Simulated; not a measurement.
# Cs6B2P4, a composed functional: a self-consistent calculation at fixed positions

Program: an electronic-structure code (development build), plane waves with its own PAW datasets. The cell matches entry 8103455 of the Crystallography Open Database, at 0.966 times its volume per atom.

## Input

Lengths are in Å, energies in eV and positions fractional. Keys for the starting density, mixing and convergence are left out.

```yaml
crystal:
  lattice:
    - [4.86060038, 4.78112582, 0.0]
    - [4.86060038, -4.78112582, 0.0]
    - [3.29644431, 0.0, -9.1712843]
  atoms:
    - { symbol: Cs, position: [0.34005, 0.65995, 0.75] }
    - { symbol: Cs, position: [0.65995, 0.34005, 0.25] }
    - { symbol: Cs, position: [0.15518, 0.25536, 0.51929] }
    - { symbol: Cs, position: [0.74464, 0.84482, 0.98071] }
    - { symbol: Cs, position: [0.84482, 0.74464, 0.48071] }
    - { symbol: Cs, position: [0.25536, 0.15518, 0.01929] }
    - { symbol: B, position: [0.71279, 0.28721, 0.75] }
    - { symbol: B, position: [0.28721, 0.71279, 0.25] }
    - { symbol: P, position: [0.59779, 0.16659, 0.64824] }
    - { symbol: P, position: [0.83341, 0.40221, 0.85176] }
    - { symbol: P, position: [0.40221, 0.83341, 0.35176] }
    - { symbol: P, position: [0.16659, 0.59779, 0.14824] }
kpoints:
  mp_grid: { grid: [3, 3, 2], shift: [0.0, 0.0, 0.0] }
magnetization:
  spin_polarized: false
scf:
  occupations: { method: fermi_dirac }
  lower_state_search: "off"
hamiltonian:
  pseudopotentials: { kind: paw }
  xc:
    exchange: { pbe: { weight: 1.0, kappa: 0.899, mu: 0.2326 } }
    correlation: pbesol
basis:
  ecutwfc: 420
```

## Result

- Free energy: -37540.7808 eV per cell, -3128.3984 eV per atom (its zero depends on the PAW datasets)
- Energy extrapolated to zero smearing: -37540.7807 eV per cell
- Valence electrons: 80
- k-points at the start of the run: 8
- Spin: not polarised

Electrons near each atom are the smooth valence density's integral over a sphere (radii in Å: Cs 1.40, B 1.15, P 1.39). The spheres may overlap, only waves up to 11 Å⁻¹ are summed, and the values aren't ionic charges.

| Atom | Electrons |
|---|---|
| Cs 1 | 6.70 |
| Cs 2 | 6.70 |
| Cs 3 | 6.70 |
| Cs 4 | 6.70 |
| Cs 5 | 6.70 |
| Cs 6 | 6.70 |
| B 7 | 3.16 |
| B 8 | 3.16 |
| P 9 | 4.72 |
| P 10 | 4.72 |
| P 11 | 4.72 |
| P 12 | 4.72 |

Long-wave Fourier components of the smooth valence density, as the integral over the cell of the density times exp(-iG·r), in electrons:

| h k l | d, Å | Re | Im |
|---|---|---|---|
| 0 1 0 | 6.610 | -4.15 | 0.00 |
| 1 0 0 | 6.610 | -4.15 | 0.00 |
| 0 1 1 | 6.119 | 4.98 | 0.00 |
| 1 0 1 | 6.119 | -4.98 | 0.00 |
| 0 1 -1 | 4.832 | -2.54 | 0.00 |
| 1 0 -1 | 4.832 | 2.54 | 0.00 |
| 1 -1 0 | 4.781 | -3.67 | 0.00 |
| 0 0 2 | 4.586 | 1.93 | 0.00 |
| 1 1 0 | 4.574 | -2.03 | 0.00 |
| 0 1 2 | 4.291 | 5.93 | 0.00 |
| 1 0 2 | 4.291 | 5.93 | 0.00 |
| 1 -1 1 | 4.240 | -4.41 | 0.00 |
| 1 -1 -1 | 4.240 | 4.41 | 0.00 |
| 1 1 2 | 3.981 | -19.4 | 0.00 |

This state isn't known to be the ground state.
